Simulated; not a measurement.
# Ba3PdSb4Zn2, r2SCAN: a self-consistent calculation at fixed positions

Program: an electronic-structure code (development build), plane waves with its own PAW datasets. The cell is a crystal's, with a point defect. It was generated, and needn't be a real material.

## Input

Lengths are in Å, energies in eV and positions fractional. Keys for the starting density, mixing and convergence are left out.

```yaml
crystal:
  lattice:
    - [0.017638, 0.015104, 6.6964]
    - [6.802153, -3.422605, 3.358305]
    - [6.823419, 3.499057, -3.322487]
  atoms:
    - { symbol: Ba, position: [0.316788, 0.071774, 0.647368] }
    - { symbol: Ba, position: [0.728051, 0.941855, 0.350167] }
    - { symbol: Ba, position: [0.214868, 0.637885, 0.066844] }
    - { symbol: Pd, position: [0.773236, 0.340379, 0.940208] }
    - { symbol: Sb, position: [0.305359, 0.833581, 0.397057] }
    - { symbol: Sb, position: [0.719599, 0.189801, 0.591949] }
    - { symbol: Sb, position: [0.216414, 0.412741, 0.799957] }
    - { symbol: Sb, position: [0.796827, 0.572878, 0.195163] }
    - { symbol: Zn, position: [0.253225, 0.506805, 0.499053] }
    - { symbol: Zn, position: [0.734909, 0.495908, 0.48225] }
kpoints:
  mp_grid: { grid: [4, 3, 3], shift: [0.5, 0.0, 0.0] }
magnetization:
  spin_polarized: false
scf:
  occupations: { method: fermi_dirac }
  lower_state_search: "off"
hamiltonian:
  pseudopotentials: { kind: paw }
  xc: r2scan
basis:
  ecutwfc: 500
```

## Result

- Free energy: -57532.2132 eV per cell, -5753.2213 eV per atom (its zero depends on the PAW datasets)
- Energy extrapolated to zero smearing: -57532.1119 eV per cell
- Valence electrons: 132
- k-points at the start of the run: 18
- Spin: not polarised

Electrons near each atom are the smooth valence density's integral over a sphere (radii in Å: Ba 1.40, Pd 1.40, Sb 1.40, Zn 1.40). The spheres may overlap, only waves up to 11 Å⁻¹ are summed, and the values aren't ionic charges.

| Atom | Electrons |
|---|---|
| Ba 1 | 7.42 |
| Ba 2 | 7.39 |
| Ba 3 | 7.40 |
| Pd 4 | 16.90 |
| Sb 5 | 13.17 |
| Sb 6 | 13.32 |
| Sb 7 | 13.22 |
| Sb 8 | 13.25 |
| Zn 9 | 11.38 |
| Zn 10 | 11.49 |

Long-wave Fourier components of the smooth valence density, as its integral over the cell times exp(-iG·r), in electrons:

| h k l | d, Å | Re | Im |
|---|---|---|---|
| 0 1 1 | 6.812 | 22.0 | -7.39 |
| 0 0 1 | 6.210 | -21.6 | 0.96 |
| 0 1 0 | 6.154 | -33.1 | -10.3 |
| 1 1 0 | 6.022 | 10.9 | -6.00 |
| 1 0 -1 | 5.997 | 1.90 | 8.42 |
| 1 0 0 | 4.828 | -1.35 | 9.54 |
| 1 1 -1 | 4.807 | 10.3 | -5.86 |
| 1 1 1 | 3.961 | -16.4 | -2.12 |
| 1 0 -2 | 3.935 | -12.3 | 8.99 |
| 1 2 0 | 3.920 | 10.6 | -5.77 |
| 1 -1 -1 | 3.918 | 14.0 | -2.34 |
| 0 1 2 | 3.819 | -15.6 | -8.94 |
| 0 2 1 | 3.780 | -22.3 | 0.72 |
| 1 2 1 | 3.768 | -1.85 | -5.28 |

This state isn't known to be the ground state.
